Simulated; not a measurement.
# DyBr6LiAg2, PBE: a self-consistent calculation at fixed positions

Program: an electronic-structure code (development build), plane waves with its own PAW datasets. The cell is a known structure type with other elements put in, at an estimated volume. It was generated, and needn't be a real material.

## Input

Lengths are in Å, energies in eV and positions fractional. Keys for the starting density, mixing and convergence are left out.

```yaml
crystal:
  lattice:
    - [0.0, 7.31808311, 0.0]
    - [7.31808311, 0.0, 0.0]
    - [3.65904105, 3.65904105, -5.2430899]
  atoms:
    - { symbol: Dy, position: [0.0, 0.0, 0.0], spin: 5.0 }
    - { symbol: Br, position: [0.2501, 0.2501, 0.4998] }
    - { symbol: Br, position: [0.7499, 0.7499, 0.5002] }
    - { symbol: Li, position: [0.5, 0.5, 0.0] }
    - { symbol: Br, position: [0.2507, 0.2507, 0.0] }
    - { symbol: Br, position: [0.2507, 0.7493, 0.0] }
    - { symbol: Br, position: [0.7493, 0.7493, 0.0] }
    - { symbol: Br, position: [0.7493, 0.2507, 0.0] }
    - { symbol: Ag, position: [0.75, 0.25, 0.5] }
    - { symbol: Ag, position: [0.25, 0.75, 0.5] }
kpoints:
  mp_grid: { grid: [3, 3, 4], shift: [0.0, 0.0, 0.5] }
magnetization:
  spin_polarized: true
scf:
  occupations: { method: fermi_dirac }
hamiltonian:
  pseudopotentials: { kind: paw }
  xc: pbe
basis:
  ecutwfc: 420
```

## Result

- Free energy: -42698.2821 eV per cell, -4269.8282 eV per atom (its zero depends on the PAW datasets)
- Energy extrapolated to zero smearing: -42698.1810 eV per cell
- Valence electrons: 103
- k-points at the start of the run: 12
- Spin: collinear
- Total spin moment of the cell: about 5.0 μB

Electrons near each atom are the smooth valence density's integral over a sphere (radii in Å: Dy 1.40, Br 1.40, Li 1.40, Ag 1.40). The spheres may overlap, only waves up to 11 Å⁻¹ are summed, and the values aren't ionic charges. The spin moments are the program's own, from other spheres that don't overlap.

| Atom | Electrons | Spin moment, μB |
|---|---|---|
| Dy 1 | 18.05 | 4.83 |
| Br 2 | 6.14 | 0.02 |
| Br 3 | 6.14 | 0.02 |
| Li 4 | 2.78 | 0.00 |
| Br 5 | 6.16 | 0.02 |
| Br 6 | 6.16 | 0.02 |
| Br 7 | 6.16 | 0.02 |
| Br 8 | 6.16 | 0.02 |
| Ag 9 | 17.60 | 0.00 |
| Ag 10 | 17.60 | 0.00 |

Long-wave Fourier components of the smooth valence density, as its integral over the cell times exp(-iG·r), in electrons:

| h k l | d, Å | Re | Im |
|---|---|---|---|
| 0 1 0 | 6.001 | 14.7 | 0.00 |
| 0 1 1 | 6.001 | 14.7 | 0.00 |
| 1 0 0 | 6.001 | 14.7 | 0.00 |
| 1 0 1 | 6.001 | 14.7 | 0.00 |
| 0 0 1 | 5.243 | -3.02 | 0.00 |
| 1 1 1 | 5.175 | -3.07 | 0.00 |
| 1 -1 0 | 5.175 | -3.07 | 0.00 |
| 1 1 2 | 3.683 | 36.8 | 0.00 |
| 1 1 0 | 3.683 | 36.8 | 0.00 |
| 1 -1 1 | 3.683 | 36.8 | 0.00 |
| 1 -1 -1 | 3.683 | 36.8 | 0.00 |
| 0 2 1 | 3.659 | 36.7 | 0.00 |
| 2 0 1 | 3.659 | 36.7 | 0.00 |
| 0 1 2 | 3.154 | 11.1 | 0.00 |

This state isn't known to be the ground state. An open f shell has many self-consistent states, and a run often ends in a higher one.
